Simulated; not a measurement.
# F2Yb2Co2Se2, a composed functional: a self-consistent calculation at fixed positions

Program: an electronic-structure code (development build), plane waves with its own PAW datasets. The cell is disordered. It was generated, and needn't be a real material.

## Input

Lengths are in Å, energies in eV and positions fractional. Keys for the starting density, mixing and convergence are left out.

```yaml
crystal:
  lattice:
    - [5.374377, -0.185979, -1.24938]
    - [0.325176, 4.631567, -0.239206]
    - [-0.468601, 0.994793, 5.620511]
  atoms:
    - { symbol: F, position: [0.60545, 0.858461, 0.473624] }
    - { symbol: F, position: [0.386185, 0.914327, 0.131568] }
    - { symbol: Yb, position: [0.884595, 0.252939, 0.679069] }
    - { symbol: Yb, position: [0.155382, 0.766027, 0.431232] }
    - { symbol: Co, position: [0.421088, 0.142824, 0.781755] }
    - { symbol: Co, position: [0.770644, 0.732679, 0.95138] }
    - { symbol: Se, position: [0.405733, 0.294152, 0.286771] }
    - { symbol: Se, position: [0.781086, 0.225165, 0.147572] }
kpoints:
  mp_grid: { grid: [4, 4, 4], shift: [0.0, 0.5, 0.5] }
magnetization:
  spin_polarized: false
scf:
  occupations: { method: gaussian, width: 0.0153 }
  lower_state_search: "off"
hamiltonian:
  pseudopotentials: { kind: paw }
  xc: { exchange: { rpw86: 0.63, b88: 0.37 }, correlation: lda }
basis:
  ecutwfc: 420
```

## Result

- Free energy: -50922.3932 eV per cell, -6365.2992 eV per atom (its zero depends on the PAW datasets)
- Energy extrapolated to zero smearing: -50922.3919 eV per cell
- Valence electrons: 128
- k-points at the start of the run: 32
- Spin: not polarised

Electrons near each atom are the smooth valence density's integral over a sphere (radii in Å: F 0.96, Yb 1.40, Co 1.39, Se 1.40). The spheres may overlap, only waves up to 11 Å⁻¹ are summed, and the values aren't ionic charges.

| Atom | Electrons |
|---|---|
| F 1 | 6.74 |
| F 2 | 6.74 |
| Yb 3 | 22.13 |
| Yb 4 | 22.09 |
| Co 5 | 16.49 |
| Co 6 | 16.41 |
| Se 7 | 15.15 |
| Se 8 | 15.26 |

Long-wave Fourier components of the smooth valence density, as its integral over the cell times exp(-iG·r), in electrons:

| h k l | d, Å | Re | Im |
|---|---|---|---|
| 0 0 1 | 5.397 | -7.00 | -0.85 |
| 1 0 0 | 5.233 | -3.20 | 10.0 |
| 0 1 0 | 4.600 | 17.0 | -14.8 |
| 1 0 -1 | 4.541 | 4.05 | 15.2 |
| 0 1 1 | 3.767 | 13.0 | -0.20 |
| 1 1 0 | 3.614 | 2.17 | 4.48 |
| 1 -1 0 | 3.315 | -22.2 | -13.2 |
| 1 -1 -1 | 3.299 | 22.8 | -3.95 |
| 0 1 -1 | 3.284 | -11.9 | -8.35 |
| 1 0 1 | 3.276 | -23.3 | 29.6 |
| 1 1 -1 | 3.168 | -37.1 | 9.96 |
| 1 1 1 | 2.862 | -5.32 | -19.8 |
| 1 0 -2 | 2.783 | -8.17 | 14.7 |
| 2 0 -1 | 2.715 | 2.77 | 10.0 |

This state isn't known to be the ground state.
